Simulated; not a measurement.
# MnOGe2Hf2S2, r2SCAN +U: a self-consistent calculation at fixed positions

Program: an electronic-structure code (development build), plane waves with its own PAW datasets. The cell is a stack of two films. It was generated, and needn't be a real material.

## Input

Lengths are in Å, energies in eV and positions fractional. Keys for the starting density, mixing and convergence are left out.

```yaml
crystal:
  lattice:
    - [3.408792, 0.006941, 0.013448]
    - [-0.785765, 3.159302, -0.00987]
    - [0.048579, -0.025983, 12.147334]
  atoms:
    - { symbol: Mn, position: [0.300036, 0.489865, 0.050395] }
    - { symbol: O, position: [0.953045, 0.82561, 0.116992] }
    - { symbol: Ge, position: [0.12517, 0.810908, 0.289565] }
    - { symbol: Ge, position: [0.622137, 0.335544, 0.283935] }
    - { symbol: Hf, position: [0.133488, 0.324765, 0.497119] }
    - { symbol: Hf, position: [0.628821, 0.826838, 0.873006] }
    - { symbol: S, position: [0.125743, 0.326279, 0.773656] }
    - { symbol: S, position: [0.618815, 0.831248, 0.588871] }
kpoints:
  mp_grid: { grid: [5, 6, 2], shift: [0.5, 0.0, 0.0] }
magnetization:
  spin_polarized: true
scf:
  occupations: { method: fermi_dirac }
hamiltonian:
  pseudopotentials: { kind: paw }
  xc: r2scan
  hubbard: { projectors: atomic, sites: [{ species: Mn, l: d, u_eff: 5.12 }] }
basis:
  ecutwfc: 500
```

## Result

- Free energy: -46353.9244 eV per cell, -5794.2406 eV per atom (its zero depends on the PAW datasets)
- Energy extrapolated to zero smearing: -46353.8716 eV per cell
- Valence electrons: 113
- k-points at the start of the run: 32
- Spin: collinear
- Total spin moment of the cell: about 4.0 μB

Electrons near each atom are the smooth valence density's integral over a sphere (radii in Å: Mn 1.40, O 0.95, Ge 1.40, Hf 1.40, S 1.32). The spheres may overlap, only waves up to 11 Å⁻¹ are summed, and the values aren't ionic charges. The spin moments are the program's own, from other spheres that don't overlap.

| Atom | Electrons | Spin moment, μB |
|---|---|---|
| Mn 1 | 14.15 | 3.89 |
| O 2 | 5.66 | -0.02 |
| Ge 3 | 13.88 | 0.00 |
| Ge 4 | 13.84 | -0.01 |
| Hf 5 | 24.16 | -0.01 |
| Hf 6 | 24.14 | -0.21 |
| S 7 | 5.61 | -0.01 |
| S 8 | 5.67 | 0.00 |

Eigenvalues of the Hubbard occupation matrices (spin up; spin down):

- Mn 1 3d: 0.97 0.99 0.99 1.00 1.00; 0.05 0.06 0.07 0.08 0.21

Long-wave Fourier components of the smooth valence density, as its integral over the cell times exp(-iG·r), in electrons:

| h k l | d, Å | Re | Im |
|---|---|---|---|
| 0 0 1 | 12.147 | 0.40 | -8.73 |
| 0 0 2 | 6.074 | 8.95 | 18.7 |
| 0 0 3 | 4.049 | -18.3 | 16.4 |
| 1 0 0 | 3.310 | 0.46 | -9.55 |
| 1 0 1 | 3.199 | -29.5 | 2.17 |
| 1 0 -1 | 3.188 | -7.81 | 22.1 |
| 0 1 0 | 3.161 | -9.58 | 3.95 |
| 0 1 -1 | 3.062 | 11.3 | 17.4 |
| 0 1 1 | 3.056 | -3.07 | 34.6 |
| 0 0 4 | 3.037 | 11.0 | -29.6 |
| 1 0 2 | 2.914 | -6.31 | -29.4 |
| 1 0 -2 | 2.898 | 20.9 | -7.07 |
| 0 1 -2 | 2.809 | -3.62 | -22.2 |
| 0 1 2 | 2.799 | -21.6 | -3.09 |

This state isn't known to be the ground state.
